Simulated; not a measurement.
# Sn6O12, PBE: a self-consistent calculation at fixed positions

Program: an electronic-structure code (development build), plane waves with its own PAW datasets. The cell is a slab in vacuum. It was generated, and needn't be a real material.

## Input

Lengths are in Å, energies in eV and positions fractional. Keys for the starting density, mixing and convergence are left out.

```yaml
crystal:
  lattice:
    - [4.815331, 0.0, 0.0]
    - [-0.003266, 3.259235, 0.0]
    - [0.0, 0.0, 22.531608]
  atoms:
    - { symbol: Sn, position: [0.003293, 0.002424, 0.028866] }
    - { symbol: Sn, position: [0.036664, 0.105296, 0.224035] }
    - { symbol: Sn, position: [0.00902, 0.042939, 0.458898] }
    - { symbol: Sn, position: [0.49076, 0.559712, 0.124114] }
    - { symbol: Sn, position: [0.452657, 0.525969, 0.349885] }
    - { symbol: Sn, position: [0.560023, 0.553676, 0.562247] }
    - { symbol: O, position: [0.355455, 0.9645, 0.080191] }
    - { symbol: O, position: [0.289044, 0.877463, 0.298416] }
    - { symbol: O, position: [0.289377, 0.059689, 0.524802] }
    - { symbol: O, position: [0.788536, 0.506338, 0.069637] }
    - { symbol: O, position: [0.801096, 0.47138, 0.266952] }
    - { symbol: O, position: [0.828573, 0.476878, 0.48641] }
    - { symbol: O, position: [0.680198, 0.017803, 0.168154] }
    - { symbol: O, position: [0.722901, 0.973011, 0.387079] }
    - { symbol: O, position: [0.755353, 0.038086, 0.598156] }
    - { symbol: O, position: [0.21651, 0.481236, 0.182065] }
    - { symbol: O, position: [0.161417, 0.510128, 0.41544] }
    - { symbol: O, position: [0.203977, 0.614148, 0.615077] }
kpoints:
  mp_grid: { grid: [4, 6, 1], shift: [0.0, 0.5, 0.0] }
magnetization:
  spin_polarized: false
scf:
  occupations: { method: fermi_dirac }
  lower_state_search: "off"
hamiltonian:
  pseudopotentials: { kind: paw }
  xc: pbe
basis:
  ecutwfc: 420
```

## Result

- Free energy: -42940.2615 eV per cell, -2385.5701 eV per atom (its zero depends on the PAW datasets)
- Energy extrapolated to zero smearing: -42940.1073 eV per cell
- Valence electrons: 156
- k-points at the start of the run: 12
- Spin: not polarised

Electrons near each atom are the smooth valence density's integral over a sphere (radii in Å: Sn 1.40, O 0.95). The spheres may overlap, only waves up to 11 Å⁻¹ are summed, and the values aren't ionic charges.

| Atom | Electrons |
|---|---|
| Sn 1 | 12.33 |
| Sn 2 | 12.92 |
| Sn 3 | 13.22 |
| Sn 4 | 13.54 |
| Sn 5 | 12.60 |
| Sn 6 | 12.46 |
| O 7 | 5.90 |
| O 8 | 5.75 |
| O 9 | 5.63 |
| O 10 | 5.79 |
| O 11 | 5.61 |
| O 12 | 5.89 |
| O 13 | 5.72 |
| O 14 | 5.61 |
| O 15 | 5.56 |
| O 16 | 5.94 |
| O 17 | 5.79 |
| O 18 | 5.27 |

Long-wave Fourier components of the smooth valence density, as its integral over the cell times exp(-iG·r), in electrons:

| h k l | d, Å | Re | Im |
|---|---|---|---|
| 0 0 1 | 22.532 | -25.9 | -62.0 |
| 0 0 2 | 11.266 | 23.9 | -28.1 |
| 0 0 3 | 7.511 | -11.4 | -5.23 |
| 0 0 4 | 5.633 | -4.91 | -16.7 |
| 1 0 0 | 4.815 | 3.19 | -1.85 |
| 1 0 1 | 4.709 | -1.49 | -1.63 |
| 1 0 -1 | 4.709 | 7.51 | 1.22 |
| 0 0 5 | 4.506 | 10.3 | -4.10 |
| 1 0 2 | 4.428 | 10.3 | 15.0 |
| 1 0 -2 | 4.428 | 3.66 | -3.40 |
| 1 0 3 | 4.054 | -1.59 | -3.11 |
| 1 0 -3 | 4.054 | -1.14 | -1.59 |
| 0 0 6 | 3.755 | -8.58 | -6.93 |
| 1 0 4 | 3.660 | 40.0 | 26.6 |

This state isn't known to be the ground state.
